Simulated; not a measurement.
# BaCl2, a composed functional: a self-consistent calculation at fixed positions

Program: an electronic-structure code (development build), plane waves with its own PAW datasets. The cell is a known structure type with other elements put in, at an estimated volume. It was generated, and needn't be a real material.

## Input

Lengths are in Å, energies in eV and positions fractional. Keys for the starting density, mixing and convergence are left out.

```yaml
crystal:
  lattice:
    - [0.0, 3.564031, 3.564031]
    - [3.564031, 0.0, 3.564031]
    - [3.564031, 3.564031, 0.0]
  atoms:
    - { symbol: Ba, position: [0.0, 0.0, 0.0] }
    - { symbol: Cl, position: [0.25, 0.25, 0.25] }
    - { symbol: Cl, position: [0.75, 0.75, 0.75] }
kpoints:
  mp_grid: { grid: [3, 3, 3], shift: [0, 0, 0] }
magnetization:
  spin_polarized: false
scf:
  occupations: { method: fermi_dirac }
hamiltonian:
  pseudopotentials: { kind: paw }
  xc: { preset: r2scan0, exx: 0.172 }
basis:
  ecutwfc: 500
```

## Result

The hybrid ran on the mesh above. Its free energy and density were then corrected to a 5×5×5 mesh, by adding the change that an r2SCAN run showed between the two meshes.

- Free energy: -8140.2576 eV per cell, -2713.4192 eV per atom (its zero depends on the PAW datasets)
- Valence electrons: 24
- k-points at the start of the run: 4
- Spin: not polarised

Electrons near each atom are the smooth valence density's integral over a sphere (radii in Å: Ba 1.40, Cl 1.28). The spheres may overlap, only waves up to 11 Å⁻¹ are summed, and the values aren't ionic charges.

| Atom | Electrons |
|---|---|
| Ba 1 | 7.33 |
| Cl 2 | 6.29 |
| Cl 3 | 6.29 |

Long-wave Fourier components of the smooth valence density, as its integral over the cell times exp(-iG·r), in electrons:

| h k l | d, Å | Re | Im |
|---|---|---|---|
| 0 1 0 | 4.115 | 5.34 | 0.00 |
| 1 0 0 | 4.115 | 5.34 | 0.00 |
| 1 1 1 | 4.115 | 5.34 | 0.00 |
| 0 0 1 | 4.115 | 5.34 | 0.00 |
| 0 1 1 | 3.564 | -4.33 | 0.00 |
| 1 0 1 | 3.564 | -4.33 | 0.00 |
| 1 1 0 | 3.564 | -4.33 | 0.00 |
| 1 -1 0 | 2.520 | 7.59 | 0.00 |
| 0 1 -1 | 2.520 | 7.59 | 0.00 |
| 1 0 -1 | 2.520 | 7.59 | 0.00 |
| 1 1 2 | 2.520 | 7.59 | 0.00 |
| 1 2 1 | 2.520 | 7.59 | 0.00 |
| 2 1 1 | 2.520 | 7.59 | 0.00 |
| 0 2 1 | 2.149 | 1.37 | 0.00 |

This state isn't known to be the ground state.
